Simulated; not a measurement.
# PrSi2Os2, PBE: a self-consistent calculation at fixed positions

Program: an electronic-structure code (development build), plane waves with its own PAW datasets. The cell is disordered. It was generated, and needn't be a real material.

## Input

Lengths are in Å, energies in eV and positions fractional. Keys for the starting density, mixing and convergence are left out.

```yaml
crystal:
  lattice:
    - [4.298315, 0.143697, -0.027279]
    - [0.421141, 4.565882, -0.257048]
    - [0.992898, -0.853433, 5.02222]
  atoms:
    - { symbol: Pr, position: [0.090599, 0.869347, 0.513207] }
    - { symbol: Si, position: [0.512663, 0.063015, 0.899085] }
    - { symbol: Si, position: [0.264884, 0.66825, 0.954362] }
    - { symbol: Os, position: [0.946062, 0.287534, 0.069782] }
    - { symbol: Os, position: [0.534769, 0.326649, 0.525182] }
kpoints:
  mp_grid: { grid: [4, 4, 4], shift: [0.0, 0.0, 0.5] }
magnetization:
  spin_polarized: false
scf:
  occupations: { method: fermi_dirac }
  lower_state_search: "off"
hamiltonian:
  pseudopotentials: { kind: paw }
  xc: pbe
basis:
  ecutwfc: 420
```

## Result

- Free energy: -30973.5259 eV per cell, -6194.7052 eV per atom (its zero depends on the PAW datasets)
- Energy extrapolated to zero smearing: -30973.3477 eV per cell
- Valence electrons: 53
- k-points at the start of the run: 32
- Spin: not polarised

Electrons near each atom are the smooth valence density's integral over a sphere (radii in Å: Pr 1.40, Si 1.40, Os 1.40). The spheres may overlap, only waves up to 11 Å⁻¹ are summed, and the values aren't ionic charges.

| Atom | Electrons |
|---|---|
| Pr 1 | 10.58 |
| Si 2 | 3.82 |
| Si 3 | 3.73 |
| Os 4 | 14.84 |
| Os 5 | 14.81 |

Long-wave Fourier components of the smooth valence density, as the integral over the cell of the density times exp(-iG·r), in electrons:

| h k l | d, Å | Re | Im |
|---|---|---|---|
| 0 0 1 | 4.971 | -5.83 | -0.44 |
| 0 1 0 | 4.436 | -1.68 | -15.4 |
| 1 0 0 | 4.171 | 4.20 | 0.19 |
| 0 1 -1 | 3.764 | 1.66 | -5.84 |
| 1 0 1 | 3.589 | 13.9 | -3.20 |
| 1 1 0 | 3.329 | 13.7 | 0.45 |
| 0 1 1 | 2.989 | -3.99 | -2.47 |
| 1 0 -1 | 2.908 | 9.27 | 7.93 |
| 1 -1 1 | 2.819 | -3.81 | 21.4 |
| 1 -1 0 | 2.813 | -3.05 | -5.69 |
| 1 1 -1 | 2.770 | -4.20 | -15.1 |
| 1 1 1 | 2.762 | -14.0 | -13.6 |
| 0 0 2 | 2.486 | 16.0 | -7.80 |
| 0 1 -2 | 2.416 | 5.13 | -9.32 |

This state isn't known to be the ground state. Spin polarisation was switched off, and a magnetic state may lie much lower.
